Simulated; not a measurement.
# SiSb, r2SCAN: a self-consistent calculation at fixed positions

Program: an electronic-structure code (development build), plane waves with its own PAW datasets. The cell is a known structure type with other elements put in, at an estimated volume. It was generated, and needn't be a real material.

## Input

Lengths are in Å, energies in eV and positions fractional. Keys for the starting density, mixing and convergence are left out.

```yaml
crystal:
  lattice:
    - [0.0, 2.759199, 2.759199]
    - [2.759199, 0.0, 2.759199]
    - [2.759199, 2.759199, 0.0]
  atoms:
    - { symbol: Si, position: [0.0, 0.0, 0.0] }
    - { symbol: Sb, position: [0.25, 0.25, 0.25] }
kpoints:
  mp_grid: { grid: [6, 6, 6], shift: [0.0, 0.0, 0.0] }
magnetization:
  spin_polarized: false
scf:
  occupations: { method: gaussian, width: 0.0866 }
  lower_state_search: "off"
hamiltonian:
  pseudopotentials: { kind: paw }
  xc: r2scan
basis:
  ecutwfc: 500
```

## Result

- Free energy: -7136.0128 eV per cell, -3568.0064 eV per atom (its zero depends on the PAW datasets)
- Energy extrapolated to zero smearing: -7136.0088 eV per cell
- Valence electrons: 19
- k-points at the start of the run: 16
- Spin: not polarised

Electrons near each atom are the smooth valence density's integral over a sphere (radii in Å: Si 1.40, Sb 1.40). The spheres may overlap, only waves up to 11 Å⁻¹ are summed, and the values aren't ionic charges.

| Atom | Electrons |
|---|---|
| Si 1 | 3.89 |
| Sb 2 | 13.61 |

Long-wave Fourier components of the smooth valence density, as its integral over the cell times exp(-iG·r), in electrons:

| h k l | d, Å | Re | Im |
|---|---|---|---|
| 0 0 1 | 3.186 | 1.28 | -9.31 |
| 0 1 0 | 3.186 | 1.28 | -9.31 |
| 1 0 0 | 3.186 | 1.28 | -9.31 |
| 1 1 1 | 3.186 | 1.28 | 9.31 |
| 0 1 1 | 2.759 | -7.44 | 0.00 |
| 1 0 1 | 2.759 | -7.44 | 0.00 |
| 1 1 0 | 2.759 | -7.44 | 0.00 |
| 0 1 -1 | 1.951 | 5.67 | 0.00 |
| 1 0 -1 | 1.951 | 5.67 | 0.00 |
| 1 1 2 | 1.951 | 5.67 | 0.00 |
| 1 2 1 | 1.951 | 5.67 | 0.00 |
| 1 -1 0 | 1.951 | 5.67 | 0.00 |
| 2 1 1 | 1.951 | 5.67 | 0.00 |
| 1 1 -1 | 1.664 | -0.23 | -4.52 |

This state isn't known to be the ground state.
